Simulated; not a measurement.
# Co5P4, r2SCAN: a self-consistent calculation at fixed positions

Program: an electronic-structure code (development build), plane waves with its own PAW datasets. The system is an isolated atom, molecule or cluster in a periodic box.

## Input

Lengths are in Å, energies in eV and positions fractional. Keys for the starting density, mixing and convergence are left out.

```yaml
crystal:
  lattice:
    - [14.286313, 0.0, 0.0]
    - [0.0, 14.286313, 0.0]
    - [0.0, 0.0, 14.286313]
  atoms:
    - { symbol: Co, position: [0.5, 0.5, 0.5] }
    - { symbol: P, position: [0.5, 0.626461557, 0.582114378] }
    - { symbol: P, position: [0.373538443, 0.5, 0.417885622] }
    - { symbol: P, position: [0.626461557, 0.5, 0.417885622] }
    - { symbol: Co, position: [0.626461557, 0.373538443, 0.5] }
    - { symbol: Co, position: [0.626461557, 0.626461557, 0.5] }
    - { symbol: Co, position: [0.373538443, 0.626461557, 0.5] }
    - { symbol: P, position: [0.5, 0.373538443, 0.582114378] }
    - { symbol: Co, position: [0.373538443, 0.373538443, 0.5] }
kpoints:
  mp_grid: { grid: [1, 1, 1], shift: [0.0, 0.0, 0.0] }
magnetization:
  spin_polarized: false
scf:
  occupations: { method: fermi_dirac }
  lower_state_search: "off"
hamiltonian:
  pseudopotentials: { kind: paw }
  xc: r2scan
basis:
  ecutwfc: 500
```

## Result

- Free energy: -28681.5691 eV per cell, -3186.8410 eV per atom (its zero depends on the PAW datasets)
- Energy extrapolated to zero smearing: -28681.3102 eV per cell
- Valence electrons: 105
- k-points at the start of the run: 1
- Spin: not polarised

Electrons near each atom are the smooth valence density's integral over a sphere (radii in Å: Co 1.39, P 1.39). The spheres may overlap, only waves up to 11 Å⁻¹ are summed, and the values aren't ionic charges.

| Atom | Electrons |
|---|---|
| Co 1 | 17.51 |
| P 2 | 4.78 |
| P 3 | 4.78 |
| P 4 | 4.78 |
| Co 5 | 16.59 |
| Co 6 | 16.59 |
| Co 7 | 16.59 |
| P 8 | 4.78 |
| Co 9 | 16.59 |

Long-wave Fourier components of the smooth valence density, as its integral over the cell times exp(-iG·r), in electrons:

| h k l | d, Å | Re | Im |
|---|---|---|---|
| 0 0 1 | 14.286 | -100 | 0.00 |
| 0 1 0 | 14.286 | -80.1 | 0.00 |
| 1 0 0 | 14.286 | -80.1 | 0.00 |
| 0 1 1 | 10.102 | 76.3 | 1.37 |
| 0 1 -1 | 10.102 | 76.3 | -1.37 |
| 1 0 1 | 10.102 | 76.3 | -1.37 |
| 1 0 -1 | 10.102 | 76.3 | 1.37 |
| 1 1 0 | 10.102 | 61.8 | 0.00 |
| 1 -1 0 | 10.102 | 61.8 | 0.00 |
| 1 1 1 | 8.248 | -58.8 | 0.00 |
| 1 1 -1 | 8.248 | -58.8 | 0.00 |
| 1 -1 1 | 8.248 | -58.8 | 0.00 |
| 1 -1 -1 | 8.248 | -58.8 | 0.00 |
| 0 0 2 | 7.143 | 88.0 | 0.00 |

This state isn't known to be the ground state.
